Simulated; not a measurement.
# Os2K2F12, a composed functional: a self-consistent calculation at fixed positions

Program: an electronic-structure code (development build), plane waves with its own PAW datasets. The cell is a known structure type with other elements put in, at an estimated volume. It was generated, and needn't be a real material.

## Input

Lengths are in Å, energies in eV and positions fractional. Keys for the starting density, mixing and convergence are left out.

```yaml
crystal:
  lattice:
    - [5.012179, 0.0, 0.0]
    - [0.0, 5.012179, 0.0]
    - [0.0, 0.0, 9.617501]
  atoms:
    - { symbol: Os, position: [0.0, 0.0, 0.25] }
    - { symbol: Os, position: [0.0, 0.0, 0.75] }
    - { symbol: K, position: [0.5, 0.5, 0.0] }
    - { symbol: K, position: [0.5, 0.5, 0.5] }
    - { symbol: F, position: [0.29, 0.71, 0.25] }
    - { symbol: F, position: [0.71, 0.71, 0.75] }
    - { symbol: F, position: [0.71, 0.29, 0.25] }
    - { symbol: F, position: [0.29, 0.29, 0.75] }
    - { symbol: F, position: [0.28, 0.13, 0.11] }
    - { symbol: F, position: [0.13, 0.72, 0.89] }
    - { symbol: F, position: [0.72, 0.87, 0.11] }
    - { symbol: F, position: [0.87, 0.28, 0.89] }
    - { symbol: F, position: [0.72, 0.13, 0.61] }
    - { symbol: F, position: [0.87, 0.72, 0.39] }
    - { symbol: F, position: [0.28, 0.87, 0.61] }
    - { symbol: F, position: [0.13, 0.28, 0.39] }
kpoints:
  mp_grid: { grid: [4, 4, 2], shift: [0.5, 0.5, 0.0] }
magnetization:
  spin_polarized: false
scf:
  occupations: { method: gaussian, width: 0.0217 }
  lower_state_search: "off"
hamiltonian:
  pseudopotentials: { kind: paw }
  xc: { exchange: { rpbe: 0.57, rpw86: 0.43 }, correlation: lyp }
basis:
  ecutwfc: 420
```

## Result

- Free energy: -35678.5312 eV per cell, -2229.9082 eV per atom (its zero depends on the PAW datasets)
- Energy extrapolated to zero smearing: -35678.5219 eV per cell
- Valence electrons: 134
- k-points at the start of the run: 6
- Spin: not polarised

Electrons near each atom are the smooth valence density's integral over a sphere (radii in Å: Os 1.40, K 1.40, F 0.96). The spheres may overlap, only waves up to 11 Å⁻¹ are summed, and the values aren't ionic charges.

| Atom | Electrons |
|---|---|
| Os 1 | 14.44 |
| Os 2 | 14.44 |
| K 3 | 7.91 |
| K 4 | 7.91 |
| F 5 | 6.62 |
| F 6 | 6.62 |
| F 7 | 6.62 |
| F 8 | 6.62 |
| F 9 | 6.63 |
| F 10 | 6.63 |
| F 11 | 6.63 |
| F 12 | 6.63 |
| F 13 | 6.63 |
| F 14 | 6.63 |
| F 15 | 6.63 |
| F 16 | 6.63 |

Long-wave Fourier components of the smooth valence density, as the integral over the cell of the density times exp(-iG·r), in electrons:

| h k l | d, Å | Re | Im |
|---|---|---|---|
| 0 1 0 | 5.012 | 17.0 | 0.00 |
| 1 0 0 | 5.012 | 17.0 | 0.00 |
| 0 0 2 | 4.809 | -26.3 | 0.00 |
| 1 1 0 | 3.544 | 27.2 | 0.00 |
| 1 -1 0 | 3.544 | 27.2 | 0.00 |
| 0 1 2 | 3.470 | -23.1 | -20.0 |
| 0 1 -2 | 3.470 | -23.1 | 20.0 |
| 1 0 2 | 3.470 | -23.1 | 20.0 |
| 1 0 -2 | 3.470 | -23.1 | -20.0 |
| 1 1 1 | 3.325 | 0.00 | -0.49 |
| 1 1 -1 | 3.325 | 0.00 | 0.49 |
| 1 -1 1 | 3.325 | 0.00 | 0.49 |
| 1 -1 -1 | 3.325 | 0.00 | -0.49 |
| 1 1 2 | 2.853 | -9.18 | 0.00 |

This state isn't known to be the ground state.
